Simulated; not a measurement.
# Se6PdRb2, B3LYP: a self-consistent calculation at fixed positions

Program: an electronic-structure code (development build), plane waves with its own PAW datasets. The cell is a known structure type with other elements put in, then strained and with its atoms displaced. It was generated, and needn't be a real material.

## Input

Lengths are in Å, energies in eV and positions fractional. Keys for the starting density, mixing and convergence are left out.

```yaml
crystal:
  lattice:
    - [0.073439, 5.083647, 5.285372]
    - [5.091929, 0.140584, 5.218227]
    - [5.209175, 5.133747, 0.023339]
  atoms:
    - { symbol: Se, position: [0.748461, 0.269483, 0.213749] }
    - { symbol: Se, position: [0.292272, 0.732347, 0.231174] }
    - { symbol: Se, position: [0.218726, 0.804603, 0.740581] }
    - { symbol: Se, position: [0.759947, 0.226517, 0.77725] }
    - { symbol: Se, position: [0.231342, 0.24739, 0.793378] }
    - { symbol: Se, position: [0.754594, 0.744688, 0.2522] }
    - { symbol: Pd, position: [0.996011, 0.02333, 0.001595] }
    - { symbol: Rb, position: [0.22258, 0.230338, 0.30012] }
    - { symbol: Rb, position: [0.765602, 0.751943, 0.713837] }
kpoints:
  mp_grid: { grid: [2, 2, 2], shift: [0, 0, 0] }
magnetization:
  spin_polarized: false
scf:
  occupations: { method: fermi_dirac }
hamiltonian:
  pseudopotentials: { kind: paw }
  xc: b3lyp
basis:
  ecutwfc: 420
```

## Result

The hybrid ran on the mesh above. Its free energy and density were then corrected to a 3×3×3 mesh, by adding the change that a BLYP run showed between the two meshes.

- Free energy: -46418.6578 eV per cell, -5157.6286 eV per atom (its zero depends on the PAW datasets)
- Valence electrons: 132
- k-points at the start of the run: 8
- Spin: not polarised

Electrons near each atom are the smooth valence density's integral over a sphere (radii in Å: Se 1.40, Pd 1.40, Rb 1.40). The spheres may overlap, only waves up to 11 Å⁻¹ are summed, and the values aren't ionic charges.

| Atom | Electrons |
|---|---|
| Se 1 | 14.84 |
| Se 2 | 14.68 |
| Se 3 | 14.78 |
| Se 4 | 14.84 |
| Se 5 | 14.80 |
| Se 6 | 14.68 |
| Pd 7 | 17.59 |
| Rb 8 | 7.49 |
| Rb 9 | 7.48 |

Long-wave Fourier components of the smooth valence density, as its integral over the cell times exp(-iG·r), in electrons:

| h k l | d, Å | Re | Im |
|---|---|---|---|
| 1 1 1 | 6.015 | 18.5 | -1.90 |
| 0 0 1 | 5.979 | 22.3 | -0.30 |
| 1 0 0 | 5.896 | 19.6 | 1.27 |
| 0 1 0 | 5.795 | 19.9 | -2.86 |
| 1 1 0 | 5.239 | 29.4 | -9.52 |
| 0 1 1 | 5.111 | 29.4 | -0.53 |
| 1 0 1 | 5.035 | 29.1 | 9.50 |
| 1 0 -1 | 3.675 | -1.38 | -5.48 |
| 2 1 1 | 3.663 | -0.36 | 8.46 |
| 1 1 2 | 3.656 | -1.37 | -8.60 |
| 1 2 1 | 3.642 | -0.30 | 5.43 |
| 0 1 -1 | 3.599 | -2.30 | -17.3 |
| 1 -1 0 | 3.521 | 1.41 | 1.65 |
| 2 2 1 | 3.160 | 13.4 | -3.01 |

This state isn't known to be the ground state.
